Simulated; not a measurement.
# CsCl, a composed functional: a self-consistent calculation at fixed positions

Program: an electronic-structure code (development build), plane waves with its own PAW datasets. The cell is a known structure type with other elements put in, at an estimated volume. It was generated, and needn't be a real material.

## Input

Lengths are in Å, energies in eV and positions fractional. Keys for the starting density, mixing and convergence are left out.

```yaml
crystal:
  lattice:
    - [4.271026, 0.0, 0.0]
    - [0.0, 4.271026, 0.0]
    - [0.0, 0.0, 4.271026]
  atoms:
    - { symbol: Cs, position: [0.0, 0.0, 0.0] }
    - { symbol: Cl, position: [0.5, 0.5, 0.5] }
kpoints:
  mp_grid: { grid: [4, 4, 4], shift: [0.5, 0.5, 0.5] }
magnetization:
  spin_polarized: false
scf:
  occupations: { method: fermi_dirac, width: 0.1221 }
  lower_state_search: "off"
hamiltonian:
  pseudopotentials: { kind: paw }
  xc: { exchange: { slater: 0.24, rpbe: 0.76 }, correlation: pbesol }
basis:
  ecutwfc: 420
```

## Result

- Free energy: -6709.8373 eV per cell, -3354.9186 eV per atom (its zero depends on the PAW datasets)
- Energy extrapolated to zero smearing: -6709.8373 eV per cell
- Valence electrons: 16
- k-points at the start of the run: 4
- Spin: not polarised

Electrons near each atom are the smooth valence density's integral over a sphere (radii in Å: Cs 1.40, Cl 1.28). The spheres may overlap, only waves up to 11 Å⁻¹ are summed, and the values aren't ionic charges.

| Atom | Electrons |
|---|---|
| Cs 1 | 6.68 |
| Cl 2 | 6.18 |

Long-wave Fourier components of the smooth valence density, as its integral over the cell times exp(-iG·r), in electrons:

| h k l | d, Å | Re | Im |
|---|---|---|---|
| 0 0 1 | 4.271 | -0.17 | 0.00 |
| 0 1 0 | 4.271 | -0.17 | 0.00 |
| 1 0 0 | 4.271 | -0.17 | 0.00 |
| 0 1 1 | 3.020 | 6.62 | 0.00 |
| 0 1 -1 | 3.020 | 6.62 | 0.00 |
| 1 0 1 | 3.020 | 6.62 | 0.00 |
| 1 0 -1 | 3.020 | 6.62 | 0.00 |
| 1 1 0 | 3.020 | 6.62 | 0.00 |
| 1 -1 0 | 3.020 | 6.62 | 0.00 |
| 1 1 1 | 2.466 | -0.62 | 0.00 |
| 1 1 -1 | 2.466 | -0.62 | 0.00 |
| 1 -1 1 | 2.466 | -0.62 | 0.00 |
| 1 -1 -1 | 2.466 | -0.62 | 0.00 |
| 0 0 2 | 2.135 | 2.61 | 0.00 |

This state isn't known to be the ground state.
